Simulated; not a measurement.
# Li2Sn2In2Ge, r2SCAN: a self-consistent calculation at fixed positions

Program: an electronic-structure code (development build), plane waves with its own PAW datasets. The cell is a crystal's, with a point defect. It was generated, and needn't be a real material.

## Input

Lengths are in Å, energies in eV and positions fractional. Keys for the starting density, mixing and convergence are left out.

```yaml
crystal:
  lattice:
    - [-6.884305, 3.389361, 3.442589]
    - [3.433033, 0.029443, 3.394906]
    - [3.474386, 3.465738, -0.01191]
  atoms:
    - { symbol: Li, position: [0.244827, 0.823517, 0.741753] }
    - { symbol: Li, position: [0.759888, 0.28336, 0.263117] }
    - { symbol: Sn, position: [0.018674, 0.031654, 0.983291] }
    - { symbol: Sn, position: [0.510195, 0.491032, 0.475848] }
    - { symbol: In, position: [0.117025, 0.36719, 0.370231] }
    - { symbol: In, position: [0.607244, 0.882937, 0.854713] }
    - { symbol: Ge, position: [0.870061, 0.516649, 0.66092] }
kpoints:
  mp_grid: { grid: [3, 5, 4], shift: [0.0, 0.5, 0.5] }
magnetization:
  spin_polarized: false
scf:
  occupations: { method: fermi_dirac }
  lower_state_search: "off"
hamiltonian:
  pseudopotentials: { kind: paw }
  xc: r2scan
basis:
  ecutwfc: 500
```

## Result

- Free energy: -28013.5330 eV per cell, -4001.9333 eV per atom (its zero depends on the PAW datasets)
- Energy extrapolated to zero smearing: -28013.4916 eV per cell
- Valence electrons: 74
- k-points at the start of the run: 30
- Spin: not polarised

Electrons near each atom are the smooth valence density's integral over a sphere (radii in Å: Li 1.40, Sn 1.40, In 1.40, Ge 1.40). The spheres may overlap, only waves up to 11 Å⁻¹ are summed, and the values aren't ionic charges.

| Atom | Electrons |
|---|---|
| Li 1 | 2.54 |
| Li 2 | 2.65 |
| Sn 3 | 12.34 |
| Sn 4 | 12.26 |
| In 5 | 11.55 |
| In 6 | 11.52 |
| Ge 7 | 12.92 |

Long-wave Fourier components of the smooth valence density, as its integral over the cell times exp(-iG·r), in electrons:

| h k l | d, Å | Re | Im |
|---|---|---|---|
| 1 0 0 | 7.913 | 8.72 | 8.34 |
| 0 0 1 | 4.164 | -6.97 | 9.69 |
| 1 -1 -1 | 4.161 | -4.47 | 13.3 |
| 0 1 0 | 4.102 | -10.2 | -2.27 |
| 1 0 -1 | 3.993 | 18.2 | 3.48 |
| 0 1 1 | 3.974 | 19.2 | 11.2 |
| 2 0 0 | 3.957 | 17.7 | -10.6 |
| 1 -1 0 | 3.929 | 7.75 | 7.75 |
| 2 -1 -1 | 3.447 | -5.24 | -0.42 |
| 1 0 1 | 3.439 | -4.85 | -0.10 |
| 1 1 0 | 3.410 | -3.39 | -12.4 |
| 2 0 -1 | 3.167 | 8.62 | -5.42 |
| 1 1 1 | 3.149 | 9.76 | -6.22 |
| 2 -1 0 | 3.130 | 2.40 | -9.93 |

This state isn't known to be the ground state.
